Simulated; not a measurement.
# Rh2Sb4, PBE: a self-consistent calculation at fixed positions

Program: an electronic-structure code (development build), plane waves with its own PAW datasets. The cell is a known structure type with other elements put in, at an estimated volume. It was generated, and needn't be a real material.

## Input

Lengths are in Å, energies in eV and positions fractional. Keys for the starting density, mixing and convergence are left out.

```yaml
crystal:
  lattice:
    - [5.925822, 0.0, 0.0]
    - [0.0, 6.645616, 0.0]
    - [0.0, 0.0, 3.165337]
  atoms:
    - { symbol: Rh, position: [0.0, 0.0, 0.0] }
    - { symbol: Rh, position: [0.5, 0.5, 0.5] }
    - { symbol: Sb, position: [0.1812, 0.359, 0.0] }
    - { symbol: Sb, position: [0.8188, 0.641, 0.0] }
    - { symbol: Sb, position: [0.6812, 0.141, 0.5] }
    - { symbol: Sb, position: [0.3188, 0.859, 0.5] }
kpoints:
  mp_grid: { grid: [3, 3, 6], shift: [0.0, 0.5, 0.5] }
magnetization:
  spin_polarized: false
scf:
  occupations: { method: fermi_dirac, width: 0.0312 }
  lower_state_search: "off"
hamiltonian:
  pseudopotentials: { kind: paw }
  xc: pbe
basis:
  ecutwfc: 420
```

## Result

- Free energy: -38745.8022 eV per cell, -6457.6337 eV per atom (its zero depends on the PAW datasets)
- Energy extrapolated to zero smearing: -38745.7983 eV per cell
- Valence electrons: 94
- k-points at the start of the run: 12
- Spin: not polarised

Electrons near each atom are the smooth valence density's integral over a sphere (radii in Å: Rh 1.40, Sb 1.40). The spheres may overlap, only waves up to 11 Å⁻¹ are summed, and the values aren't ionic charges.

| Atom | Electrons |
|---|---|
| Rh 1 | 16.53 |
| Rh 2 | 16.53 |
| Sb 3 | 13.23 |
| Sb 4 | 13.23 |
| Sb 5 | 13.23 |
| Sb 6 | 13.23 |

Long-wave Fourier components of the smooth valence density, as the integral over the cell of the density times exp(-iG·r), in electrons:

| h k l | d, Å | Re | Im |
|---|---|---|---|
| 1 1 0 | 4.423 | 15.2 | 0.00 |
| 1 -1 0 | 4.423 | 15.2 | 0.00 |
| 0 2 0 | 3.323 | 15.6 | 0.00 |
| 2 0 0 | 2.963 | -1.43 | 0.00 |
| 1 2 0 | 2.898 | 30.5 | 0.00 |
| 1 -2 0 | 2.898 | -30.5 | 0.00 |
| 0 1 1 | 2.858 | -0.97 | 0.00 |
| 0 1 -1 | 2.858 | -0.97 | 0.00 |
| 1 0 1 | 2.792 | 34.1 | 0.00 |
| 1 0 -1 | 2.792 | 34.1 | 0.00 |
| 2 1 0 | 2.706 | -19.1 | 0.00 |
| 2 -1 0 | 2.706 | 19.1 | 0.00 |
| 1 1 1 | 2.574 | -21.7 | 0.00 |
| 1 1 -1 | 2.574 | -21.7 | 0.00 |

This state isn't known to be the ground state.
